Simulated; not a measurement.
# La3Si7Fe2, r2SCAN: a self-consistent calculation at fixed positions

Program: an electronic-structure code (development build), plane waves with its own PAW datasets. The cell is a known structure type with other elements put in, at an estimated volume. It was generated, and needn't be a real material.

## Input

Lengths are in Å, energies in eV and positions fractional. Keys for the starting density, mixing and convergence are left out.

```yaml
crystal:
  lattice:
    - [4.112144, 0.0, 0.0]
    - [2.056072, -12.462762, 0.0]
    - [0.0, 0.0, -4.120327]
  atoms:
    - { symbol: La, position: [0.0, 0.0, 0.5] }
    - { symbol: Si, position: [0.2235, 0.553, 0.5] }
    - { symbol: Si, position: [0.7765, 0.447, 0.5] }
    - { symbol: Si, position: [0.5, 0.0, 0.0] }
    - { symbol: Si, position: [0.0873, 0.8254, 0.0] }
    - { symbol: Si, position: [0.9127, 0.1746, 0.0] }
    - { symbol: Fe, position: [0.1283, 0.7434, 0.5] }
    - { symbol: Fe, position: [0.8717, 0.2566, 0.5] }
    - { symbol: La, position: [0.31644, 0.36712, 0.0] }
    - { symbol: La, position: [0.68356, 0.63288, 0.0] }
    - { symbol: Si, position: [0.4138, 0.1724, 0.5] }
    - { symbol: Si, position: [0.5862, 0.8276, 0.5] }
kpoints:
  mp_grid: { grid: [5, 2, 5], shift: [0.5, 0.0, 0.0] }
magnetization:
  spin_polarized: false
scf:
  occupations: { method: fermi_dirac }
  lower_state_search: "off"
hamiltonian:
  pseudopotentials: { kind: paw }
  xc: r2scan
basis:
  ecutwfc: 500
```

## Result

- Free energy: -32243.9544 eV per cell, -2686.9962 eV per atom (its zero depends on the PAW datasets)
- Energy extrapolated to zero smearing: -32243.8301 eV per cell
- Valence electrons: 93
- k-points at the start of the run: 18
- Spin: not polarised

Electrons near each atom are the smooth valence density's integral over a sphere (radii in Å: La 1.40, Si 1.40, Fe 1.40). The spheres may overlap, only waves up to 11 Å⁻¹ are summed, and the values aren't ionic charges.

| Atom | Electrons |
|---|---|
| La 1 | 8.54 |
| Si 2 | 3.60 |
| Si 3 | 3.60 |
| Si 4 | 3.24 |
| Si 5 | 3.49 |
| Si 6 | 3.49 |
| Fe 7 | 16.31 |
| Fe 8 | 16.31 |
| La 9 | 8.32 |
| La 10 | 8.32 |
| Si 11 | 3.49 |
| Si 12 | 3.49 |

Long-wave Fourier components of the smooth valence density, as its integral over the cell times exp(-iG·r), in electrons:

| h k l | d, Å | Re | Im |
|---|---|---|---|
| 0 1 0 | 12.463 | -1.26 | 0.00 |
| 0 2 0 | 6.231 | -21.7 | 0.00 |
| 0 3 0 | 4.154 | 11.4 | 0.00 |
| 0 0 1 | 4.120 | -22.8 | 0.00 |
| 1 0 0 | 4.057 | 18.4 | 0.00 |
| 1 1 0 | 4.057 | 18.4 | 0.00 |
| 0 1 1 | 3.912 | -7.28 | 0.00 |
| 0 1 -1 | 3.912 | -7.28 | 0.00 |
| 1 2 0 | 3.686 | -6.87 | 0.00 |
| 1 -1 0 | 3.686 | -6.87 | 0.00 |
| 0 2 1 | 3.437 | 17.8 | 0.00 |
| 0 2 -1 | 3.437 | 17.8 | 0.00 |
| 1 3 0 | 3.172 | -17.6 | 0.00 |
| 1 -2 0 | 3.172 | -17.6 | 0.00 |

This state isn't known to be the ground state.
